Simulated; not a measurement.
# O4Na2Mn2, a composed functional: a self-consistent calculation at fixed positions

Program: an electronic-structure code (development build), plane waves with its own PAW datasets. The cell is strained, with displaced atoms. It was generated, and needn't be a real material.

## Input

Lengths are in Å, energies in eV and positions fractional. Keys for the starting density, mixing and convergence are left out.

```yaml
crystal:
  lattice:
    - [2.906435, 0.001927, -0.019755]
    - [0.004272, 6.462534, -0.048952]
    - [-0.033064, -0.036957, 4.851081]
  atoms:
    - { symbol: O, position: [0.225532, 0.188787, 0.773949] }
    - { symbol: O, position: [0.685239, 0.828243, 0.234601] }
    - { symbol: Na, position: [0.249581, 0.118443, 0.239594] }
    - { symbol: Na, position: [0.767891, 0.877106, 0.743529] }
    - { symbol: O, position: [0.313789, 0.552663, 0.737402] }
    - { symbol: O, position: [0.735479, 0.438299, 0.23424] }
    - { symbol: Mn, position: [0.259032, 0.633363, 0.279874] }
    - { symbol: Mn, position: [0.741859, 0.38119, 0.77464] }
kpoints:
  mp_grid: { grid: [4, 2, 2], shift: [0, 0, 0] }
magnetization:
  spin_polarized: false
scf:
  occupations: { method: fermi_dirac, width: 0.0596 }
hamiltonian:
  pseudopotentials: { kind: paw }
  xc:
    exchange: hjs_pbesol
    correlation: pbesol
    exx: { coeff: 0.217, omega: 0.219 }
basis:
  ecutwfc: 420
```

## Result

The hybrid ran on the mesh above. Its free energy and density were then corrected to a 6×3×4 mesh, by adding the change that a PBEsol run showed between the two meshes.

- Free energy: -12955.2172 eV per cell, -1619.4021 eV per atom (its zero depends on the PAW datasets)
- Valence electrons: 72
- k-points at the start of the run: 12
- Spin: not polarised

Electrons near each atom are the smooth valence density's integral over a sphere (radii in Å: O 0.95, Na 1.40, Mn 1.40). The spheres may overlap, only waves up to 11 Å⁻¹ are summed, and the values aren't ionic charges.

| Atom | Electrons |
|---|---|
| O 1 | 5.72 |
| O 2 | 5.73 |
| Na 3 | 8.43 |
| Na 4 | 8.36 |
| O 5 | 5.79 |
| O 6 | 5.68 |
| Mn 7 | 15.20 |
| Mn 8 | 15.72 |

Long-wave Fourier components of the smooth valence density, as the integral over the cell of the density times exp(-iG·r), in electrons:

| h k l | d, Å | Re | Im |
|---|---|---|---|
| 0 1 0 | 6.462 | -12.9 | 0.42 |
| 0 0 1 | 4.850 | 1.28 | 0.07 |
| 0 1 -1 | 3.908 | -11.3 | -2.49 |
| 0 1 1 | 3.851 | 12.7 | -5.55 |
| 0 2 0 | 3.231 | 1.46 | 1.05 |
| 1 0 0 | 2.906 | -3.57 | -0.06 |
| 0 2 -1 | 2.708 | 19.4 | 1.98 |
| 0 2 1 | 2.670 | -19.8 | 3.99 |
| 1 1 0 | 2.652 | 2.92 | -2.72 |
| 1 -1 0 | 2.649 | 2.19 | 1.30 |
| 1 0 -1 | 2.508 | 15.3 | 1.21 |
| 1 0 1 | 2.478 | -15.2 | 4.61 |
| 0 0 2 | 2.425 | -43.4 | 3.77 |
| 1 1 -1 | 2.345 | 0.23 | -4.33 |

This state isn't known to be the ground state. Spin polarisation was switched off, and a magnetic state may lie much lower.
